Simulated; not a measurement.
# Rb2Te6, PBE: a self-consistent calculation at fixed positions

Program: an electronic-structure code (development build), plane waves with its own PAW datasets. The cell is a known structure type with other elements put in, then strained and with its atoms displaced. It was generated, and needn't be a real material.

## Input

Lengths are in Å, energies in eV and positions fractional. Keys for the starting density, mixing and convergence are left out.

```yaml
crystal:
  lattice:
    - [6.265428, -0.077203, 0.039916]
    - [-0.077203, 6.318117, -0.092092]
    - [0.039916, -0.092092, 6.263996]
  atoms:
    - { symbol: Rb, position: [0.004667, 0.009603, 0.008521] }
    - { symbol: Rb, position: [0.482394, 0.505, 0.497111] }
    - { symbol: Te, position: [0.246791, 0.023968, 0.501531] }
    - { symbol: Te, position: [0.510855, 0.733155, 0.980177] }
    - { symbol: Te, position: [0.767755, 0.994861, 0.487857] }
    - { symbol: Te, position: [0.483608, 0.23356, 0.029481] }
    - { symbol: Te, position: [0.000147, 0.516137, 0.747828] }
    - { symbol: Te, position: [0.977716, 0.533021, 0.270618] }
kpoints:
  mp_grid: { grid: [3, 3, 3], shift: [0.5, 0.5, 0.0] }
magnetization:
  spin_polarized: false
scf:
  occupations: { method: fermi_dirac }
  lower_state_search: "off"
hamiltonian:
  pseudopotentials: { kind: paw }
  xc: pbe
basis:
  ecutwfc: 420
```

## Result

- Free energy: -48414.6132 eV per cell, -6051.8266 eV per atom (its zero depends on the PAW datasets)
- Energy extrapolated to zero smearing: -48414.4639 eV per cell
- Valence electrons: 114
- k-points at the start of the run: 14
- Spin: not polarised

Electrons near each atom are the smooth valence density's integral over a sphere (radii in Å: Rb 1.40, Te 1.40). The spheres may overlap, only waves up to 11 Å⁻¹ are summed, and the values aren't ionic charges.

| Atom | Electrons |
|---|---|
| Rb 1 | 7.55 |
| Rb 2 | 7.56 |
| Te 3 | 13.97 |
| Te 4 | 13.96 |
| Te 5 | 13.96 |
| Te 6 | 13.96 |
| Te 7 | 13.95 |
| Te 8 | 13.95 |

Long-wave Fourier components of the smooth valence density, as its integral over the cell times exp(-iG·r), in electrons:

| h k l | d, Å | Re | Im |
|---|---|---|---|
| 0 1 0 | 6.315 | 0.21 | 2.41 |
| 1 0 0 | 6.264 | 1.76 | 0.33 |
| 0 0 1 | 6.262 | -2.28 | -2.16 |
| 0 1 -1 | 4.512 | -7.99 | 2.37 |
| 1 -1 0 | 4.502 | -5.54 | -4.44 |
| 1 0 1 | 4.456 | -12.9 | 0.62 |
| 1 0 -1 | 4.402 | -17.6 | -0.64 |
| 1 1 0 | 4.394 | -14.7 | 1.79 |
| 0 1 1 | 4.383 | -12.8 | -1.06 |
| 1 -1 1 | 3.707 | -5.05 | -1.09 |
| 1 1 -1 | 3.617 | -3.50 | -1.22 |
| 1 -1 -1 | 3.605 | 4.93 | 0.75 |
| 1 1 1 | 3.577 | 4.10 | -1.37 |
| 0 2 0 | 3.157 | 27.0 | -13.0 |

This state isn't known to be the ground state.
